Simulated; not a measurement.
# Sn2W6, PBE with spin-orbit coupling: a self-consistent calculation at fixed positions

Program: an electronic-structure code (development build), plane waves with its own PAW datasets. The cell is a known structure type with other elements put in, then strained and with its atoms displaced. It was generated, and needn't be a real material.

## Input

Lengths are in Å, energies in eV and positions fractional. Keys for the starting density, mixing and convergence are left out.

```yaml
crystal:
  lattice:
    - [5.252669, -0.005091, -0.00571]
    - [-0.005091, 5.266955, 0.006494]
    - [-0.00571, 0.006494, 5.24489]
  atoms:
    - { symbol: Sn, position: [0.037374, 0.987334, 0.989574] }
    - { symbol: Sn, position: [0.49691, 0.484605, 0.529159] }
    - { symbol: W, position: [0.25055, 0.970077, 0.498867] }
    - { symbol: W, position: [0.500511, 0.755, 0.002289] }
    - { symbol: W, position: [0.768568, 0.009768, 0.487741] }
    - { symbol: W, position: [0.517727, 0.243111, 0.981091] }
    - { symbol: W, position: [0.980344, 0.492079, 0.765765] }
    - { symbol: W, position: [0.99436, 0.478951, 0.258253] }
kpoints:
  mp_grid: { grid: [4, 4, 4], shift: [0.5, 0.5, 0.0] }
magnetization:
  noncollinear: true
  spin_orbit: true
scf:
  occupations: { method: fermi_dirac }
hamiltonian:
  pseudopotentials: { kind: paw_fr }
  xc: pbe
basis:
  ecutwfc: 420
```

## Result

- Free energy: -74505.4564 eV per cell, -9313.1820 eV per atom (its zero depends on the PAW datasets)
- Energy extrapolated to zero smearing: -74505.3754 eV per cell
- Valence electrons: 112
- k-points at the start of the run: 32
- Spin: spinor wavefunctions, with every site's spin moment under 0.01 μB

Electrons near each atom are the smooth valence density's integral over a sphere (radii in Å: Sn 1.40, W 1.40). The spheres may overlap, only waves up to 11 Å⁻¹ are summed, and the values aren't ionic charges.

| Atom | Electrons |
|---|---|
| Sn 1 | 12.60 |
| Sn 2 | 12.58 |
| W 3 | 12.43 |
| W 4 | 12.41 |
| W 5 | 12.38 |
| W 6 | 12.44 |
| W 7 | 12.45 |
| W 8 | 12.37 |

Long-wave Fourier components of the smooth valence density, as its integral over the cell times exp(-iG·r), in electrons:

| h k l | d, Å | Re | Im |
|---|---|---|---|
| 0 1 0 | 5.267 | 0.75 | -0.82 |
| 1 0 0 | 5.253 | 0.94 | 0.11 |
| 0 0 1 | 5.245 | 0.65 | 3.02 |
| 1 -1 0 | 3.723 | -2.28 | -3.28 |
| 0 1 1 | 3.721 | 1.81 | -1.27 |
| 1 1 0 | 3.716 | 4.74 | -3.49 |
| 1 0 -1 | 3.716 | 0.23 | 1.45 |
| 0 1 -1 | 3.712 | 0.71 | 2.50 |
| 1 0 1 | 3.707 | 0.03 | -3.07 |
| 1 -1 -1 | 3.041 | -4.08 | -3.87 |
| 1 1 1 | 3.032 | -3.28 | -0.32 |
| 1 1 -1 | 3.032 | -2.22 | -4.33 |
| 1 -1 1 | 3.031 | 2.05 | -0.12 |
| 0 2 0 | 2.634 | 26.1 | 6.20 |

This state isn't known to be the ground state.
